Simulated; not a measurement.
# InTlS2, r2SCAN: a self-consistent calculation at fixed positions

Program: an electronic-structure code (development build), plane waves with its own PAW datasets. The cell matches entry 7222900 of the Crystallography Open Database, at 0.972 times its volume per atom.

## Input

Lengths are in Å, energies in eV and positions fractional. Keys for the starting density, mixing and convergence are left out.

```yaml
crystal:
  lattice:
    - [0.0, -1.951961, 3.240472]
    - [0.934387, -1.713795, -3.240472]
    - [7.657857, 0.0, 0.0]
  atoms:
    - { symbol: In, position: [0.5, 0.0, 0.5] }
    - { symbol: Tl, position: [0.0, 0.0, 0.0] }
    - { symbol: S, position: [0.77, 0.54, 0.69] }
    - { symbol: S, position: [0.23, 0.46, 0.31] }
kpoints:
  mp_grid: { grid: [6, 6, 3], shift: [0.0, 0.0, 0.5] }
magnetization:
  spin_polarized: false
scf:
  occupations: { method: gaussian, width: 0.1061 }
  lower_state_search: "off"
hamiltonian:
  pseudopotentials: { kind: paw }
  xc: r2scan
basis:
  ecutwfc: 500
```

## Result

- Free energy: -18884.7350 eV per cell, -4721.1837 eV per atom (its zero depends on the PAW datasets)
- Energy extrapolated to zero smearing: -18884.7350 eV per cell
- Valence electrons: 38
- k-points at the start of the run: 34
- Spin: not polarised

Electrons near each atom are the smooth valence density's integral over a sphere (radii in Å: In 1.40, Tl 1.40, S 1.32). The spheres may overlap, only waves up to 11 Å⁻¹ are summed, and the values aren't ionic charges.

| Atom | Electrons |
|---|---|
| In 1 | 11.45 |
| Tl 2 | 11.19 |
| S 3 | 5.40 |
| S 4 | 5.40 |

Long-wave Fourier components of the smooth valence density, as the integral over the cell of the density times exp(-iG·r), in electrons:

| h k l | d, Å | Re | Im |
|---|---|---|---|
| 0 0 1 | 7.340 | -4.04 | 0.00 |
| 0 0 2 | 3.670 | 11.8 | 0.00 |
| 0 1 1 | 3.240 | 0.26 | 0.00 |
| 1 0 0 | 3.240 | 0.26 | 0.00 |
| 1 -1 0 | 3.240 | 0.26 | 0.00 |
| 0 1 0 | 3.140 | 9.49 | 0.00 |
| 1 -1 -1 | 3.140 | 9.49 | 0.00 |
| 1 0 1 | 3.140 | 9.49 | 0.00 |
| 1 0 -1 | 2.815 | 17.8 | 0.00 |
| 1 -1 1 | 2.815 | 17.8 | 0.00 |
| 0 1 2 | 2.815 | 17.8 | 0.00 |
| 0 1 -1 | 2.629 | 1.71 | 0.00 |
| 1 -1 -2 | 2.629 | 1.71 | 0.00 |
| 1 0 2 | 2.629 | 1.71 | 0.00 |

This state isn't known to be the ground state.
